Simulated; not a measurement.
# Sc4Si8Rh3, r2SCAN: a self-consistent calculation at fixed positions

Program: an electronic-structure code (development build), plane waves with its own PAW datasets. The cell is a crystal's, with a point defect. It was generated, and needn't be a real material.

## Input

Lengths are in Å, energies in eV and positions fractional. Keys for the starting density, mixing and convergence are left out.

```yaml
crystal:
  lattice:
    - [6.292625, 0.133836, -0.073176]
    - [0.085615, 4.25474, -0.070951]
    - [-0.110683, -0.167762, 9.614216]
  atoms:
    - { symbol: Sc, position: [0.238439, 0.222291, 0.318492] }
    - { symbol: Sc, position: [0.270127, 0.742904, 0.814151] }
    - { symbol: Sc, position: [0.742425, 0.243079, 0.185416] }
    - { symbol: Sc, position: [0.757361, 0.757819, 0.684016] }
    - { symbol: Si, position: [0.213528, 0.240757, 0.027896] }
    - { symbol: Si, position: [0.276537, 0.739812, 0.535091] }
    - { symbol: Si, position: [0.745963, 0.240188, 0.480825] }
    - { symbol: Si, position: [0.756656, 0.749474, 0.986269] }
    - { symbol: Rh, position: [0.566066, 0.256316, 0.894068] }
    - { symbol: Rh, position: [0.07632, 0.256679, 0.596121] }
    - { symbol: Rh, position: [0.398953, 0.731658, 0.103336] }
    - { symbol: Si, position: [0.957321, 0.239704, 0.840676] }
    - { symbol: Si, position: [0.558887, 0.749352, 0.329967] }
    - { symbol: Si, position: [0.456819, 0.236299, 0.653076] }
    - { symbol: Si, position: [0.031313, 0.739628, 0.149948] }
kpoints:
  mp_grid: { grid: [3, 4, 2], shift: [0.0, 0.0, 0.5] }
magnetization:
  spin_polarized: false
scf:
  occupations: { method: fermi_dirac, width: 0.0724 }
  lower_state_search: "off"
hamiltonian:
  pseudopotentials: { kind: paw }
  xc: r2scan
basis:
  ecutwfc: 500
```

## Result

- Free energy: -32931.0728 eV per cell, -2195.4049 eV per atom (its zero depends on the PAW datasets)
- Energy extrapolated to zero smearing: -32931.0314 eV per cell
- Valence electrons: 127
- k-points at the start of the run: 12
- Spin: not polarised

Electrons near each atom are the smooth valence density's integral over a sphere (radii in Å: Sc 1.40, Si 1.40, Rh 1.40). The spheres may overlap, only waves up to 11 Å⁻¹ are summed, and the values aren't ionic charges.

| Atom | Electrons |
|---|---|
| Sc 1 | 9.47 |
| Sc 2 | 9.57 |
| Sc 3 | 9.57 |
| Sc 4 | 9.51 |
| Si 5 | 3.54 |
| Si 6 | 3.37 |
| Si 7 | 3.39 |
| Si 8 | 3.52 |
| Rh 9 | 16.47 |
| Rh 10 | 16.56 |
| Rh 11 | 16.58 |
| Si 12 | 3.50 |
| Si 13 | 3.36 |
| Si 14 | 3.63 |
| Si 15 | 3.59 |

Long-wave Fourier components of the smooth valence density, as its integral over the cell times exp(-iG·r), in electrons:

| h k l | d, Å | Re | Im |
|---|---|---|---|
| 0 0 1 | 9.608 | 12.3 | 9.46 |
| 1 0 0 | 6.287 | -12.7 | -9.20 |
| 1 0 -1 | 5.315 | -20.5 | -1.78 |
| 1 0 1 | 5.209 | -28.9 | 8.65 |
| 0 0 2 | 4.804 | -5.70 | -14.1 |
| 0 1 0 | 4.250 | -0.54 | -13.3 |
| 0 1 -1 | 3.936 | -2.25 | 12.0 |
| 1 0 -2 | 3.859 | -1.15 | 9.09 |
| 0 1 1 | 3.840 | -1.48 | 9.93 |
| 1 0 2 | 3.777 | -0.29 | -15.1 |
| 1 1 0 | 3.590 | 7.54 | -9.89 |
| 1 -1 0 | 3.456 | -5.08 | 11.0 |
| 1 1 -1 | 3.409 | 28.7 | 14.7 |
| 1 1 1 | 3.319 | 14.5 | 5.26 |

This state isn't known to be the ground state.
